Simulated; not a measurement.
# Li2CaF8Hf, revPBE: a self-consistent calculation at fixed positions

Program: an electronic-structure code (development build), plane waves with its own PAW datasets. The cell is strained, with displaced atoms. It was generated, and needn't be a real material.

## Input

Lengths are in Å, energies in eV and positions fractional. Keys for the starting density, mixing and convergence are left out.

```yaml
crystal:
  lattice:
    - [0.018138, 5.032726, -0.002411]
    - [5.044013, 0.018138, -0.007245]
    - [2.538542, 2.527917, -5.157348]
  atoms:
    - { symbol: Li, position: [0.505791, 0.501926, 0.000219] }
    - { symbol: Ca, position: [0.004149, 0.995722, 0.000979] }
    - { symbol: F, position: [0.555563, 0.701562, 0.17573] }
    - { symbol: F, position: [0.291185, 0.731631, 0.82206] }
    - { symbol: F, position: [0.261321, 0.123092, 0.18641] }
    - { symbol: F, position: [0.877146, 0.443666, 0.815238] }
    - { symbol: F, position: [0.012034, 0.606212, 0.352926] }
    - { symbol: F, position: [0.388732, 0.36692, 0.640851] }
    - { symbol: F, position: [0.642404, 0.037549, 0.358538] }
    - { symbol: F, position: [0.975994, 0.992156, 0.645552] }
    - { symbol: Hf, position: [0.244275, 0.748329, 0.496573] }
    - { symbol: Li, position: [0.753759, 0.251924, 0.499971] }
kpoints:
  mp_grid: { grid: [4, 4, 4], shift: [0.5, 0.0, 0.5] }
magnetization:
  spin_polarized: false
scf:
  occupations: { method: fermi_dirac, width: 0.1373 }
  lower_state_search: "off"
hamiltonian:
  pseudopotentials: { kind: paw }
  xc: revpbe
basis:
  ecutwfc: 420
```

## Result

- Free energy: -24459.1414 eV per cell, -2038.2618 eV per atom (its zero depends on the PAW datasets)
- Energy extrapolated to zero smearing: -24459.1414 eV per cell
- Valence electrons: 98
- k-points at the start of the run: 32
- Spin: not polarised

Electrons near each atom are the smooth valence density's integral over a sphere (radii in Å: Li 1.40, Ca 1.40, F 0.96, Hf 1.40). The spheres may overlap, only waves up to 11 Å⁻¹ are summed, and the values aren't ionic charges.

| Atom | Electrons |
|---|---|
| Li 1 | 3.92 |
| Ca 2 | 8.64 |
| F 3 | 6.79 |
| F 4 | 6.79 |
| F 5 | 6.80 |
| F 6 | 6.80 |
| F 7 | 6.81 |
| F 8 | 6.80 |
| F 9 | 6.78 |
| F 10 | 6.81 |
| Hf 11 | 24.47 |
| Li 12 | 3.89 |

Long-wave Fourier components of the smooth valence density, as its integral over the cell times exp(-iG·r), in electrons:

| h k l | d, Å | Re | Im |
|---|---|---|---|
| 0 0 1 | 5.152 | -19.3 | -0.56 |
| 0 1 1 | 4.535 | 4.96 | -22.1 |
| 0 1 0 | 4.525 | 4.06 | 22.8 |
| 1 0 1 | 4.524 | 3.46 | 23.1 |
| 1 0 0 | 4.521 | 6.16 | -23.4 |
| 1 1 1 | 3.575 | -13.7 | -0.86 |
| 1 -1 0 | 3.550 | -13.9 | -0.78 |
| 1 1 2 | 2.941 | 22.9 | 1.72 |
| 1 1 0 | 2.934 | 24.2 | 1.02 |
| 1 -1 -1 | 2.925 | 23.0 | -0.16 |
| 1 -1 1 | 2.921 | 24.1 | 0.67 |
| 0 1 2 | 2.843 | -2.84 | 6.30 |
| 1 0 2 | 2.838 | -2.20 | -5.09 |
| 1 0 -1 | 2.836 | -2.83 | 5.53 |

This state isn't known to be the ground state.
